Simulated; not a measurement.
# FeC2N2S, PBE: a self-consistent calculation at fixed positions

Program: an electronic-structure code (development build), plane waves with its own PAW datasets. The cell is a crystal's, with a point defect. It was generated, and needn't be a real material.

## Input

Lengths are in Å, energies in eV and positions fractional. Keys for the starting density, mixing and convergence are left out.

```yaml
crystal:
  lattice:
    - [0.036314, 3.824129, -0.008901]
    - [5.442533, -1.860486, 0.005615]
    - [1.642912, 0.029699, -6.223467]
  atoms:
    - { symbol: Fe, position: [0.008514, 0.001796, 0.998708] }
    - { symbol: C, position: [0.756021, 0.516637, 0.781522] }
    - { symbol: C, position: [0.23678, 0.477924, 0.225807] }
    - { symbol: "N", position: [0.85132, 0.718144, 0.816716] }
    - { symbol: "N", position: [0.144433, 0.284996, 0.178718] }
    - { symbol: S, position: [0.621915, 0.219969, 0.736001] }
kpoints:
  mp_grid: { grid: [5, 4, 3], shift: [0.0, 0.0, 0.5] }
magnetization:
  spin_polarized: false
scf:
  occupations: { method: fermi_dirac }
  lower_state_search: "off"
hamiltonian:
  pseudopotentials: { kind: paw }
  xc: pbe
basis:
  ecutwfc: 420
```

## Result

- Free energy: -6646.9849 eV per cell, -1107.8308 eV per atom (its zero depends on the PAW datasets)
- Energy extrapolated to zero smearing: -6646.9011 eV per cell
- Valence electrons: 40
- k-points at the start of the run: 31
- Spin: not polarised

Electrons near each atom are the smooth valence density's integral over a sphere (radii in Å: Fe 1.40, C 1.06, N 1.02, S 1.32). The spheres may overlap, only waves up to 11 Å⁻¹ are summed, and the values aren't ionic charges.

| Atom | Electrons |
|---|---|
| Fe 1 | 15.03 |
| C 2 | 4.70 |
| C 3 | 4.44 |
| N 4 | 5.25 |
| N 5 | 5.30 |
| S 6 | 5.40 |

Long-wave Fourier components of the smooth valence density, as its integral over the cell times exp(-iG·r), in electrons:

| h k l | d, Å | Re | Im |
|---|---|---|---|
| 0 0 1 | 6.224 | 19.1 | 4.82 |
| 0 1 0 | 5.279 | 6.42 | -4.76 |
| 0 1 1 | 4.654 | 7.40 | 1.22 |
| 1 0 0 | 3.615 | 14.9 | 1.49 |
| 0 1 -1 | 3.599 | 14.9 | -1.06 |
| 1 -1 0 | 3.576 | 14.9 | -2.10 |
| 1 0 1 | 3.258 | 1.94 | -2.75 |
| 1 -1 -1 | 3.216 | 2.71 | 1.58 |
| 0 0 2 | 3.112 | 0.17 | 0.03 |
| 0 1 2 | 3.041 | 10.4 | 2.36 |
| 1 0 -1 | 3.009 | 24.3 | 1.03 |
| 1 -1 1 | 2.996 | 23.8 | -2.00 |
| 0 2 1 | 2.689 | 13.0 | -2.14 |
| 0 2 0 | 2.640 | 6.78 | -1.08 |

This state isn't known to be the ground state.
